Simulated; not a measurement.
# Fe2Te4S8, a composed functional: a self-consistent calculation at fixed positions

Program: an electronic-structure code (development build), plane waves with its own PAW datasets. The cell is a known structure type with other elements put in, at an estimated volume. It was generated, and needn't be a real material.

## Input

Lengths are in Å, energies in eV and positions fractional. Keys for the starting density, mixing and convergence are left out.

```yaml
crystal:
  lattice:
    - [0.0, 5.41373, 5.41373]
    - [5.41373, 0.0, 5.41373]
    - [5.41373, 5.41373, 0.0]
  atoms:
    - { symbol: Fe, position: [0.0, 0.0, 0.0] }
    - { symbol: Fe, position: [0.25, 0.25, 0.25] }
    - { symbol: Te, position: [0.625, 0.625, 0.625] }
    - { symbol: Te, position: [0.125, 0.625, 0.625] }
    - { symbol: Te, position: [0.625, 0.625, 0.125] }
    - { symbol: Te, position: [0.625, 0.125, 0.625] }
    - { symbol: S, position: [0.384, 0.384, 0.384] }
    - { symbol: S, position: [0.402, 0.866, 0.866] }
    - { symbol: S, position: [0.384, 0.384, 0.848] }
    - { symbol: S, position: [0.866, 0.402, 0.866] }
    - { symbol: S, position: [0.848, 0.384, 0.384] }
    - { symbol: S, position: [0.866, 0.866, 0.866] }
    - { symbol: S, position: [0.384, 0.848, 0.384] }
    - { symbol: S, position: [0.866, 0.866, 0.402] }
kpoints:
  mp_grid: { grid: [3, 3, 3], shift: [0.0, 0.0, 0.0] }
magnetization:
  spin_polarized: false
scf:
  occupations: { method: fermi_dirac }
  lower_state_search: "off"
hamiltonian:
  pseudopotentials: { kind: paw }
  xc: { exchange: { rpbe: 0.1, pbe: 0.9 }, correlation: vwn5 }
total_charge: 1
basis:
  ecutwfc: 420
```

## Result

- Free energy: -44536.6339 eV per cell, -3181.1881 eV per atom (its zero depends on the PAW datasets)
- Energy extrapolated to zero smearing: -44536.2890 eV per cell
- Valence electrons: 143
- k-points at the start of the run: 4
- Spin: not polarised

Electrons near each atom are the smooth valence density's integral over a sphere (radii in Å: Fe 1.40, Te 1.40, S 1.32). The spheres may overlap, only waves up to 11 Å⁻¹ are summed, and the values aren't ionic charges.

| Atom | Electrons |
|---|---|
| Fe 1 | 15.13 |
| Fe 2 | 15.13 |
| Te 3 | 14.02 |
| Te 4 | 14.02 |
| Te 5 | 14.02 |
| Te 6 | 14.02 |
| S 7 | 5.35 |
| S 8 | 5.35 |
| S 9 | 5.35 |
| S 10 | 5.35 |
| S 11 | 5.35 |
| S 12 | 5.35 |
| S 13 | 5.35 |
| S 14 | 5.35 |

Long-wave Fourier components of the smooth valence density, as its integral over the cell times exp(-iG·r), in electrons:

| h k l | d, Å | Re | Im |
|---|---|---|---|
| 0 0 1 | 6.251 | -7.09 | 7.09 |
| 0 1 0 | 6.251 | -7.09 | 7.09 |
| 1 0 0 | 6.251 | -7.09 | 7.09 |
| 1 1 1 | 6.251 | -7.09 | -7.09 |
| 0 1 -1 | 3.828 | 25.9 | 0.00 |
| 1 0 -1 | 3.828 | 25.9 | 0.00 |
| 1 1 2 | 3.828 | 25.9 | 0.00 |
| 1 -1 0 | 3.828 | 25.9 | 0.00 |
| 1 2 1 | 3.828 | 25.9 | 0.00 |
| 2 1 1 | 3.828 | 25.9 | 0.00 |
| 0 1 2 | 3.265 | 25.5 | 25.5 |
| 0 2 1 | 3.265 | 25.5 | 25.5 |
| 1 0 2 | 3.265 | 25.5 | 25.5 |
| 1 1 -1 | 3.265 | 25.5 | -25.5 |

This state isn't known to be the ground state.
